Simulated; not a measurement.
# TiCs2Cl6, a composed functional: a self-consistent calculation at fixed positions

Program: an electronic-structure code (development build), plane waves with its own PAW datasets. The cell is a known structure type with other elements put in, then strained and with its atoms displaced. It was generated, and needn't be a real material.

## Input

Lengths are in Å, energies in eV and positions fractional. Keys for the starting density, mixing and convergence are left out.

```yaml
crystal:
  lattice:
    - [0.02861, 5.114267, 5.119033]
    - [5.092153, 0.052377, 5.095267]
    - [5.103457, 5.101805, 0.041072]
  atoms:
    - { symbol: Ti, position: [0.040336, 0.971007, 0.98926] }
    - { symbol: Cs, position: [0.288288, 0.240779, 0.262951] }
    - { symbol: Cs, position: [0.760703, 0.752332, 0.774996] }
    - { symbol: Cl, position: [0.709722, 0.206935, 0.246592] }
    - { symbol: Cl, position: [0.216593, 0.822589, 0.220877] }
    - { symbol: Cl, position: [0.234552, 0.771012, 0.735317] }
    - { symbol: Cl, position: [0.742895, 0.221449, 0.806284] }
    - { symbol: Cl, position: [0.256994, 0.225325, 0.775712] }
    - { symbol: Cl, position: [0.742961, 0.768316, 0.239534] }
kpoints:
  mp_grid: { grid: [2, 2, 2], shift: [0, 0, 0] }
magnetization:
  spin_polarized: false
scf:
  occupations: { method: fermi_dirac }
hamiltonian:
  pseudopotentials: { kind: paw }
  xc: { exchange: pbe, correlation: pbe, exx: { coeff: 0.431 } }
basis:
  ecutwfc: 420
```

## Result

The hybrid ran on the mesh above. Its free energy and density were then corrected to a 3×3×3 mesh, by adding the change that a PBE run showed between the two meshes.

- Free energy: -20356.5290 eV per cell, -2261.8366 eV per atom (its zero depends on the PAW datasets)
- Valence electrons: 72
- k-points at the start of the run: 8
- Spin: not polarised

Electrons near each atom are the smooth valence density's integral over a sphere (radii in Å: Ti 1.40, Cs 1.40, Cl 1.28). The spheres may overlap, only waves up to 11 Å⁻¹ are summed, and the values aren't ionic charges.

| Atom | Electrons |
|---|---|
| Ti 1 | 10.82 |
| Cs 2 | 6.73 |
| Cs 3 | 6.70 |
| Cl 4 | 6.27 |
| Cl 5 | 6.34 |
| Cl 6 | 6.26 |
| Cl 7 | 6.25 |
| Cl 8 | 6.24 |
| Cl 9 | 6.24 |

Long-wave Fourier components of the smooth valence density, as the integral over the cell of the density times exp(-iG·r), in electrons:

| h k l | d, Å | Re | Im |
|---|---|---|---|
| 1 1 1 | 5.917 | 13.0 | 0.86 |
| 1 0 0 | 5.873 | 8.05 | -2.01 |
| 0 0 1 | 5.854 | 14.4 | 0.21 |
| 0 1 0 | 5.837 | 17.8 | 1.27 |
| 1 1 0 | 5.086 | 7.83 | 3.13 |
| 0 1 1 | 5.083 | 8.55 | -0.64 |
| 1 0 1 | 5.081 | 9.46 | 3.01 |
| 2 1 1 | 3.618 | 5.04 | -1.50 |
| 1 1 2 | 3.608 | 7.91 | -4.62 |
| 1 2 1 | 3.602 | 7.84 | -5.19 |
| 1 0 -1 | 3.590 | 6.52 | -2.48 |
| 1 -1 0 | 3.580 | 7.33 | -7.95 |
| 0 1 -1 | 3.572 | 8.72 | 1.95 |
| 2 1 2 | 3.083 | 4.31 | 0.08 |

This state isn't known to be the ground state.
